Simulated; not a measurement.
# Ge2Ca2Cu2, PBE0: a self-consistent calculation at fixed positions

Program: an electronic-structure code (development build), plane waves with its own PAW datasets. The cell is a known structure type with other elements put in, then strained and with its atoms displaced. It was generated, and needn't be a real material.

## Input

Lengths are in Å, energies in eV and positions fractional. Keys for the starting density, mixing and convergence are left out.

```yaml
crystal:
  lattice:
    - [3.805325, -0.022932, 0.012521]
    - [-1.922523, 3.322804, -0.010957]
    - [0.028577, -0.012375, 8.731372]
  atoms:
    - { symbol: Ge, position: [0.331354, 0.673734, 0.235339] }
    - { symbol: Ge, position: [0.706217, 0.371127, 0.741998] }
    - { symbol: Ca, position: [0.976694, 0.000424, 0.005774] }
    - { symbol: Ca, position: [0.00731, 0.999124, 0.507645] }
    - { symbol: Cu, position: [0.322077, 0.668701, 0.753629], spin: 1.0 }
    - { symbol: Cu, position: [0.678357, 0.335853, 0.263355], spin: 1.0 }
kpoints:
  mp_grid: { grid: [6, 5, 2], shift: [0, 0, 0] }
magnetization:
  spin_polarized: true
scf:
  occupations: { method: fermi_dirac }
hamiltonian:
  pseudopotentials: { kind: paw }
  xc: pbe0
basis:
  ecutwfc: 420
```

## Result

- Free energy: -25476.8511 eV per cell, -4246.1419 eV per atom (its zero depends on the PAW datasets)
- Energy extrapolated to zero smearing: -25476.8390 eV per cell
- Valence electrons: 86
- k-points at the start of the run: 32
- Spin: collinear
- Total spin moment of the cell: about -0.1 μB

Electrons near each atom are the smooth valence density's integral over a sphere (radii in Å: Ge 1.40, Ca 1.40, Cu 1.40). The spheres may overlap, only waves up to 11 Å⁻¹ are summed, and the values aren't ionic charges. The spin moments are the program's own, from other spheres that don't overlap.

| Atom | Electrons | Spin moment, μB |
|---|---|---|
| Ge 1 | 13.49 | 0.00 |
| Ge 2 | 13.62 | -0.01 |
| Ca 3 | 8.52 | 0.00 |
| Ca 4 | 8.53 | 0.00 |
| Cu 5 | 19.24 | -0.01 |
| Cu 6 | 19.14 | 0.00 |

Long-wave Fourier components of the smooth valence density, as its integral over the cell times exp(-iG·r), in electrons:

| h k l | d, Å | Re | Im |
|---|---|---|---|
| 0 0 1 | 8.731 | -0.56 | 0.20 |
| 0 0 2 | 4.366 | -41.5 | -0.98 |
| 1 -1 0 | 3.317 | -15.9 | 0.13 |
| 0 1 0 | 3.311 | -15.0 | 1.91 |
| 1 0 0 | 3.282 | -8.97 | 1.54 |
| 1 -1 1 | 3.108 | -7.47 | 3.78 |
| 0 1 -1 | 3.099 | 10.0 | 4.40 |
| 0 1 1 | 3.093 | -9.25 | 0.59 |
| 1 -1 -1 | 3.093 | 7.84 | 3.58 |
| 1 0 1 | 3.077 | 8.52 | 0.56 |
| 1 0 -1 | 3.068 | -8.47 | -3.76 |
| 0 0 3 | 2.910 | 1.48 | -0.48 |
| 1 -1 2 | 2.650 | 36.6 | -0.23 |
| 0 1 -2 | 2.642 | 31.5 | -0.76 |

This state isn't known to be the ground state.
